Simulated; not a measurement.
# SmNi2Si2, PBE +U: a self-consistent calculation at fixed positions

Program: an electronic-structure code (development build), plane waves with its own PAW datasets. The cell is strained, with displaced atoms. It was generated, and needn't be a real material.

## Input

Lengths are in Å, energies in eV and positions fractional. Keys for the starting density, mixing and convergence are left out.

```yaml
crystal:
  lattice:
    - [0.078315, 3.876893, -0.021535]
    - [4.022255, 0.078315, -0.099631]
    - [2.169645, 2.003403, -5.01919]
  atoms:
    - { symbol: Sm, position: [0.060197, 0.040117, 0.956737], spin: 5.0 }
    - { symbol: Ni, position: [0.7139, 0.242665, 0.496113], spin: 2.0 }
    - { symbol: Ni, position: [0.193818, 0.761806, 0.515646], spin: 2.0 }
    - { symbol: Si, position: [0.305411, 0.422609, 0.300673], spin: 0.0 }
    - { symbol: Si, position: [0.517652, 0.639799, 0.803455], spin: 0.0 }
kpoints:
  mp_grid: { grid: [5, 5, 4], shift: [0.5, 0.5, 0.0] }
magnetization:
  spin_polarized: true
scf:
  occupations: { method: cold, width: 0.037 }
hamiltonian:
  pseudopotentials: { kind: paw }
  xc: pbe
  hubbard:
    projectors: all-electron-ortho-atomic
    sites:
      - { species: Ni, l: d, u_eff: 3.74 }
      - { species: Sm, l: f, u_eff: 4.97 }
basis:
  ecutwfc: 420
```

## Result

- Free energy: -21192.7700 eV per cell, -4238.5540 eV per atom (its zero depends on the PAW datasets)
- Energy extrapolated to zero smearing: -21192.7700 eV per cell
- Valence electrons: 60
- k-points at the start of the run: 51
- Spin: collinear
- Total spin moment of the cell: about 5.4 μB

Electrons near each atom are the smooth valence density's integral over a sphere (radii in Å: Sm 1.40, Ni 1.38, Si 1.40). The spheres may overlap, only waves up to 11 Å⁻¹ are summed, and the values aren't ionic charges. The spin moments are the program's own, from other spheres that don't overlap.

| Atom | Electrons | Spin moment, μB |
|---|---|---|
| Sm 1 | 13.84 | 5.04 |
| Ni 2 | 18.07 | 0.02 |
| Ni 3 | 18.02 | 0.03 |
| Si 4 | 3.95 | -0.01 |
| Si 5 | 3.73 | 0.01 |

Long-wave Fourier components of the smooth valence density, as its integral over the cell times exp(-iG·r), in electrons:

| h k l | d, Å | Re | Im |
|---|---|---|---|
| 0 0 1 | 4.954 | -20.3 | 4.49 |
| 0 1 1 | 3.787 | 4.85 | 1.57 |
| 0 1 0 | 3.661 | 9.08 | -2.03 |
| 1 0 1 | 3.620 | 8.03 | -1.63 |
| 1 0 0 | 3.597 | 8.95 | -4.63 |
| 1 1 1 | 2.845 | -16.5 | -9.11 |
| 1 -1 0 | 2.735 | -16.0 | -7.58 |
| 0 1 2 | 2.614 | 12.3 | 0.94 |
| 1 0 2 | 2.525 | 6.43 | 0.75 |
| 1 1 2 | 2.512 | 30.9 | 4.42 |
| 1 0 -1 | 2.502 | 3.03 | -4.73 |
| 0 1 -1 | 2.492 | 6.72 | -3.41 |
| 0 0 2 | 2.477 | 29.4 | 2.49 |
| 1 1 0 | 2.424 | 28.9 | 2.76 |

This state isn't known to be the ground state. An open f shell has many self-consistent states, and a run often ends in a higher one.
